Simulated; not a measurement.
# Nd4Sn2Zn10, r2SCAN: a self-consistent calculation at fixed positions

Program: an electronic-structure code (development build), plane waves with its own PAW datasets. The cell is strained, with displaced atoms. It was generated, and needn't be a real material.

## Input

Lengths are in Å, energies in eV and positions fractional. Keys for the starting density, mixing and convergence are left out.

```yaml
crystal:
  lattice:
    - [4.484818, 0.028659, -0.114331]
    - [2.189237, -8.477888, 0.110804]
    - [0.232958, 0.184471, -8.956463]
  atoms:
    - { symbol: Nd, position: [0.839852, 0.408742, 0.753232], spin: 3.0 }
    - { symbol: Nd, position: [0.197392, 0.599532, 0.259572], spin: -3.0 }
    - { symbol: Nd, position: [0.009335, 0.005219, 0.974389], spin: 3.0 }
    - { symbol: Nd, position: [0.01629, 0.996977, 0.507408], spin: -3.0 }
    - { symbol: Sn, position: [0.444247, 0.10615, 0.756783] }
    - { symbol: Sn, position: [0.558357, 0.884442, 0.240854] }
    - { symbol: Zn, position: [0.15877, 0.647222, 0.881992] }
    - { symbol: Zn, position: [0.752791, 0.380696, 0.405183] }
    - { symbol: Zn, position: [0.783544, 0.369109, 0.106083] }
    - { symbol: Zn, position: [0.192049, 0.631296, 0.610538] }
    - { symbol: Zn, position: [0.361598, 0.315226, 0.959967] }
    - { symbol: Zn, position: [0.58723, 0.711307, 0.475651] }
    - { symbol: Zn, position: [0.624682, 0.698602, 0.998621] }
    - { symbol: Zn, position: [0.372473, 0.308902, 0.51923] }
    - { symbol: Zn, position: [0.622426, 0.789499, 0.753173] }
    - { symbol: Zn, position: [0.396921, 0.204141, 0.267751] }
kpoints:
  mp_grid: { grid: [4, 2, 2], shift: [0.5, 0.5, 0.0] }
magnetization:
  spin_polarized: true
scf:
  occupations: { method: fermi_dirac }
hamiltonian:
  pseudopotentials: { kind: paw }
  xc: r2scan
basis:
  ecutwfc: 500
```

## Result

- Free energy: -74721.2836 eV per cell, -4670.0802 eV per atom (its zero depends on the PAW datasets)
- Energy extrapolated to zero smearing: -74721.0770 eV per cell
- Valence electrons: 204
- k-points at the start of the run: 8
- Spin: collinear

Electrons near each atom are the smooth valence density's integral over a sphere (radii in Å: Nd 1.40, Sn 1.40, Zn 1.40). The spheres may overlap, only waves up to 11 Å⁻¹ are summed, and the values aren't ionic charges. The spin moments are the program's own, from other spheres that don't overlap.

| Atom | Electrons | Spin moment, μB |
|---|---|---|
| Nd 1 | 11.56 | 3.29 |
| Nd 2 | 11.51 | -3.29 |
| Nd 3 | 11.51 | 3.37 |
| Nd 4 | 11.49 | -3.40 |
| Sn 5 | 12.54 | -0.01 |
| Sn 6 | 12.44 | 0.01 |
| Zn 7 | 11.40 | 0.00 |
| Zn 8 | 11.41 | 0.00 |
| Zn 9 | 11.25 | 0.00 |
| Zn 10 | 11.37 | 0.00 |
| Zn 11 | 11.38 | 0.01 |
| Zn 12 | 11.44 | -0.01 |
| Zn 13 | 11.46 | 0.00 |
| Zn 14 | 11.51 | 0.00 |
| Zn 15 | 11.35 | 0.00 |
| Zn 16 | 11.18 | 0.00 |

Long-wave Fourier components of the smooth valence density, as its integral over the cell times exp(-iG·r), in electrons:

| h k l | d, Å | Re | Im |
|---|---|---|---|
| 0 0 1 | 8.942 | -1.36 | 6.85 |
| 0 1 0 | 8.487 | -15.5 | 3.22 |
| 0 1 -1 | 6.282 | 8.68 | 0.04 |
| 0 1 1 | 6.037 | -6.14 | 1.59 |
| 0 0 2 | 4.471 | 5.38 | 11.4 |
| 1 0 0 | 4.344 | -25.9 | -1.92 |
| 1 1 0 | 4.320 | -10.7 | 0.45 |
| 0 2 0 | 4.243 | -22.5 | 2.64 |
| 0 1 -2 | 4.022 | -7.24 | -1.77 |
| 1 0 1 | 4.002 | 9.26 | 11.5 |
| 1 1 1 | 3.951 | -7.80 | -6.17 |
| 0 2 -1 | 3.894 | -14.8 | -0.08 |
| 0 1 2 | 3.892 | -6.86 | -1.73 |
| 1 1 -1 | 3.832 | 0.14 | 2.82 |

This state isn't known to be the ground state. An open f shell has many self-consistent states, and a run often ends in a higher one.
